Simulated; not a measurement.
# O2Ba2, r2SCAN: a self-consistent calculation at fixed positions

Program: an electronic-structure code (development build), plane waves with its own PAW datasets. The cell is a known structure type with other elements put in, at an estimated volume. It was generated, and needn't be a real material.

## Input

Lengths are in Å, energies in eV and positions fractional. Keys for the starting density, mixing and convergence are left out.

```yaml
crystal:
  lattice:
    - [2.409052, 4.172599, 0.0]
    - [-2.409052, 4.172599, 0.0]
    - [0.0, 0.0, 5.163955]
  atoms:
    - { symbol: O, position: [0.0, 0.0, 0.0] }
    - { symbol: O, position: [0.0, 0.0, 0.5] }
    - { symbol: Ba, position: [0.3333, 0.3334, 0.25] }
    - { symbol: Ba, position: [0.6666, 0.6667, 0.75] }
kpoints:
  mp_grid: { grid: [4, 4, 4], shift: [0.0, 0.0, 0.0] }
magnetization:
  spin_polarized: false
scf:
  occupations: { method: cold, width: 0.0369 }
  lower_state_search: "off"
hamiltonian:
  pseudopotentials: { kind: paw }
  xc: r2scan
basis:
  ecutwfc: 500
```

## Result

- Free energy: -13066.8553 eV per cell, -3266.7138 eV per atom (its zero depends on the PAW datasets)
- Energy extrapolated to zero smearing: -13066.8553 eV per cell
- Valence electrons: 32
- k-points at the start of the run: 21
- Spin: not polarised

Electrons near each atom are the smooth valence density's integral over a sphere (radii in Å: O 0.95, Ba 1.40). The spheres may overlap, only waves up to 11 Å⁻¹ are summed, and the values aren't ionic charges.

| Atom | Electrons |
|---|---|
| O 1 | 5.43 |
| O 2 | 5.43 |
| Ba 3 | 7.33 |
| Ba 4 | 7.33 |

Long-wave Fourier components of the smooth valence density, as the integral over the cell of the density times exp(-iG·r), in electrons:

| h k l | d, Å | Re | Im |
|---|---|---|---|
| 0 1 0 | 4.173 | 5.50 | 0.00 |
| 1 0 0 | 4.173 | 5.50 | 0.00 |
| 1 1 0 | 4.173 | 5.51 | 0.00 |
| 0 1 1 | 3.245 | -6.81 | 0.00 |
| 0 1 -1 | 3.245 | 6.81 | 0.00 |
| 1 0 1 | 3.245 | -6.81 | 0.00 |
| 1 0 -1 | 3.245 | 6.81 | 0.00 |
| 1 1 1 | 3.245 | 6.81 | 0.00 |
| 1 1 -1 | 3.245 | -6.81 | 0.00 |
| 0 0 2 | 2.582 | 3.11 | 0.00 |
| 1 -1 0 | 2.409 | 11.4 | 0.00 |
| 1 2 0 | 2.409 | 11.4 | 0.00 |
| 2 1 0 | 2.409 | 11.4 | 0.00 |
| 0 1 2 | 2.196 | 8.16 | 0.00 |

This state isn't known to be the ground state.
